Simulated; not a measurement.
# Cr2F11Ba2K, r2SCAN: a self-consistent calculation at fixed positions

Program: an electronic-structure code (development build), plane waves with its own PAW datasets. The cell is a known structure type with other elements put in, at an estimated volume. It was generated, and needn't be a real material.

## Input

Lengths are in Å, energies in eV and positions fractional. Keys for the starting density, mixing and convergence are left out.

```yaml
crystal:
  lattice:
    - [0.0, 6.02266079, 0.0]
    - [6.02266079, 0.0, 0.0]
    - [3.01133039, 3.01133039, -7.50840921]
  atoms:
    - { symbol: Cr, position: [0.6258, 0.6258, 0.7484] }
    - { symbol: Cr, position: [0.3742, 0.3742, 0.2516] }
    - { symbol: F, position: [0.5865, 0.5865, 0.269] }
    - { symbol: F, position: [0.5865, 0.1445, 0.269] }
    - { symbol: F, position: [0.1445, 0.1445, 0.269] }
    - { symbol: F, position: [0.1445, 0.5865, 0.269] }
    - { symbol: F, position: [0.4135, 0.8555, 0.731] }
    - { symbol: F, position: [0.4135, 0.4135, 0.731] }
    - { symbol: F, position: [0.8555, 0.4135, 0.731] }
    - { symbol: F, position: [0.8555, 0.8555, 0.731] }
    - { symbol: F, position: [0.2485, 0.2485, 0.503] }
    - { symbol: F, position: [0.7515, 0.7515, 0.497] }
    - { symbol: F, position: [0.5, 0.5, 0.0] }
    - { symbol: Ba, position: [0.75, 0.25, 0.5] }
    - { symbol: Ba, position: [0.25, 0.75, 0.5] }
    - { symbol: K, position: [0.0, 0.0, 0.0] }
kpoints:
  mp_grid: { grid: [3, 3, 3], shift: [0.0, 0.0, 0.5] }
magnetization:
  spin_polarized: false
scf:
  occupations: { method: fermi_dirac }
  lower_state_search: "off"
hamiltonian:
  pseudopotentials: { kind: paw }
  xc: r2scan
basis:
  ecutwfc: 500
```

## Result

- Free energy: -29163.5276 eV per cell, -1822.7205 eV per atom (its zero depends on the PAW datasets)
- Energy extrapolated to zero smearing: -29163.2387 eV per cell
- Valence electrons: 134
- k-points at the start of the run: 6
- Spin: not polarised

Electrons near each atom are the smooth valence density's integral over a sphere (radii in Å: Cr 1.40, F 0.96, Ba 1.40, K 1.40). The spheres may overlap, only waves up to 11 Å⁻¹ are summed, and the values aren't ionic charges.

| Atom | Electrons |
|---|---|
| Cr 1 | 14.63 |
| Cr 2 | 14.63 |
| F 3 | 6.76 |
| F 4 | 6.76 |
| F 5 | 6.76 |
| F 6 | 6.76 |
| F 7 | 6.76 |
| F 8 | 6.76 |
| F 9 | 6.76 |
| F 10 | 6.76 |
| F 11 | 6.75 |
| F 12 | 6.75 |
| F 13 | 6.78 |
| Ba 14 | 7.32 |
| Ba 15 | 7.32 |
| K 16 | 7.76 |

Long-wave Fourier components of the smooth valence density, as its integral over the cell times exp(-iG·r), in electrons:

| h k l | d, Å | Re | Im |
|---|---|---|---|
| 0 0 1 | 7.508 | -21.8 | 0.00 |
| 0 1 1 | 5.590 | -22.5 | 0.00 |
| 1 0 1 | 5.590 | -22.5 | 0.00 |
| 0 1 0 | 5.590 | -22.5 | 0.00 |
| 1 0 0 | 5.590 | -22.5 | 0.00 |
| 1 1 1 | 4.259 | 37.8 | 0.00 |
| 1 -1 0 | 4.259 | 37.8 | 0.00 |
| 0 1 2 | 3.850 | 22.0 | 0.00 |
| 1 0 2 | 3.850 | 22.0 | 0.00 |
| 0 1 -1 | 3.850 | 22.0 | 0.00 |
| 1 0 -1 | 3.850 | 22.0 | 0.00 |
| 0 0 2 | 3.754 | -34.3 | 0.00 |
| 1 1 2 | 3.704 | 8.89 | 0.00 |
| 1 1 0 | 3.704 | 8.89 | 0.00 |

This state isn't known to be the ground state.
